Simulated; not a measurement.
# Be4C2, r2SCAN: a self-consistent calculation at fixed positions

Program: an electronic-structure code (development build), plane waves with its own PAW datasets. The cell is a slab in vacuum. It was generated, and needn't be a real material.

## Input

Lengths are in Å, energies in eV and positions fractional. Keys for the starting density, mixing and convergence are left out.

```yaml
crystal:
  lattice:
    - [3.153325, 0.0, 0.0]
    - [1.568692, -2.663654, 0.0]
    - [0.0, 0.0, 20.74287886]
  atoms:
    - { symbol: Be, position: [0.552334, 0.51632, 0.4638995] }
    - { symbol: Be, position: [0.863692, 0.886232, 0.59022082] }
    - { symbol: Be, position: [0.856454, 0.821179, 0.40977919] }
    - { symbol: Be, position: [0.189652, 0.167825, 0.5276557] }
    - { symbol: C, position: [0.170648, 0.193501, 0.44002255] }
    - { symbol: C, position: [0.510756, 0.520593, 0.55622216] }
kpoints:
  mp_grid: { grid: [7, 7, 1], shift: [0.0, 0.0, 0.0] }
magnetization:
  spin_polarized: false
scf:
  occupations: { method: fermi_dirac, width: 0.0247 }
  lower_state_search: "off"
hamiltonian:
  pseudopotentials: { kind: paw }
  xc: r2scan
efield:
  axis: 3
  dipole_correction: true
  amplitude: -0.072
basis:
  ecutwfc: 500
```

## Result

- Free energy: -876.0358 eV per cell, -146.0060 eV per atom (its zero depends on the PAW datasets)
- Energy extrapolated to zero smearing: -876.0358 eV per cell
- Valence electrons: 16
- k-points at the start of the run: 25
- Spin: not polarised

Electrons near each atom are the smooth valence density's integral over a sphere (radii in Å: Be 1.31, C 1.06). The spheres may overlap, only waves up to 11 Å⁻¹ are summed, and the values aren't ionic charges.

| Atom | Electrons |
|---|---|
| Be 1 | 3.14 |
| Be 2 | 2.25 |
| Be 3 | 2.42 |
| Be 4 | 3.08 |
| C 5 | 4.10 |
| C 6 | 4.02 |

Long-wave Fourier components of the smooth valence density, as its integral over the cell times exp(-iG·r), in electrons:

| h k l | d, Å | Re | Im |
|---|---|---|---|
| 0 0 1 | 20.743 | -14.5 | -0.18 |
| 0 0 2 | 10.371 | 10.7 | 0.30 |
| 0 0 3 | 6.914 | -5.68 | -0.31 |
| 0 0 4 | 5.186 | 0.98 | 0.20 |
| 0 0 5 | 4.149 | 2.49 | -0.02 |
| 0 0 6 | 3.457 | -4.40 | -0.18 |
| 0 0 7 | 2.963 | 4.91 | 0.33 |
| 1 0 0 | 2.717 | -0.99 | -1.62 |
| 1 1 0 | 2.710 | 0.72 | -2.10 |
| 1 0 1 | 2.694 | 0.28 | 0.45 |
| 1 0 -1 | 2.694 | 1.62 | 2.59 |
| 1 1 1 | 2.687 | -1.16 | 3.23 |
| 1 1 -1 | 2.687 | -0.21 | 0.72 |
| 0 1 0 | 2.664 | -1.29 | -1.66 |

This state isn't known to be the ground state.
